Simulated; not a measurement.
# Ta2O8Mo, r2SCAN: a self-consistent calculation at fixed positions

Program: an electronic-structure code (development build), plane waves with its own PAW datasets. The cell is a known structure type with other elements put in, at an estimated volume. It was generated, and needn't be a real material.

## Input

Lengths are in Å, energies in eV and positions fractional. Keys for the starting density, mixing and convergence are left out.

```yaml
crystal:
  lattice:
    - [0.0, 3.742781, 0.0]
    - [10.029, -1.871391, 0.0]
    - [0.0, 0.0, -4.270079]
  atoms:
    - { symbol: Ta, position: [0.1866, 0.3732, 0.0246] }
    - { symbol: Ta, position: [0.8134, 0.6268, 0.0246] }
    - { symbol: O, position: [0.189, 0.378, 0.4823] }
    - { symbol: O, position: [0.811, 0.622, 0.4823] }
    - { symbol: O, position: [0.0961, 0.1922, 0.9064] }
    - { symbol: O, position: [0.9039, 0.8078, 0.9064] }
    - { symbol: Mo, position: [0.0, 0.0, 0.0284] }
    - { symbol: O, position: [0.7018, 0.4036, 0.8885] }
    - { symbol: O, position: [0.2982, 0.5964, 0.8885] }
    - { symbol: O, position: [0.0, 0.0, 0.4446] }
    - { symbol: O, position: [0.5, 0.0, 0.0704] }
kpoints:
  mp_grid: { grid: [5, 2, 4], shift: [0.5, 0.5, 0.5] }
magnetization:
  spin_polarized: false
scf:
  occupations: { method: fermi_dirac }
  lower_state_search: "off"
hamiltonian:
  pseudopotentials: { kind: paw }
  xc: r2scan
basis:
  ecutwfc: 500
```

## Result

- Free energy: -29409.8426 eV per cell, -2673.6221 eV per atom (its zero depends on the PAW datasets)
- Energy extrapolated to zero smearing: -29409.8340 eV per cell
- Valence electrons: 88
- k-points at the start of the run: 10
- Spin: not polarised

Electrons near each atom are the smooth valence density's integral over a sphere (radii in Å: Ta 1.40, O 0.95, Mo 1.40). The spheres may overlap, only waves up to 11 Å⁻¹ are summed, and the values aren't ionic charges.

| Atom | Electrons |
|---|---|
| Ta 1 | 11.63 |
| Ta 2 | 11.63 |
| O 3 | 5.63 |
| O 4 | 5.63 |
| O 5 | 5.76 |
| O 6 | 5.76 |
| Mo 7 | 13.44 |
| O 8 | 5.81 |
| O 9 | 5.81 |
| O 10 | 5.66 |
| O 11 | 5.80 |

Long-wave Fourier components of the smooth valence density, as its integral over the cell times exp(-iG·r), in electrons:

| h k l | d, Å | Re | Im |
|---|---|---|---|
| 0 1 0 | 10.029 | -6.00 | 0.00 |
| 0 2 0 | 5.014 | 17.1 | 0.00 |
| 0 0 1 | 4.270 | 32.5 | 2.91 |
| 0 1 1 | 3.929 | 1.70 | -6.39 |
| 0 1 -1 | 3.929 | 1.70 | 6.39 |
| 1 0 0 | 3.679 | 23.7 | 0.00 |
| 1 -1 0 | 3.679 | 23.7 | 0.00 |
| 0 3 0 | 3.343 | 28.2 | 0.00 |
| 1 1 0 | 3.266 | -8.47 | 0.00 |
| 1 -2 0 | 3.266 | -8.47 | 0.00 |
| 0 2 1 | 3.251 | 3.74 | -6.92 |
| 0 2 -1 | 3.251 | 3.74 | 6.92 |
| 1 0 1 | 2.787 | 4.17 | 0.18 |
| 1 0 -1 | 2.787 | 4.17 | -0.18 |

This state isn't known to be the ground state.
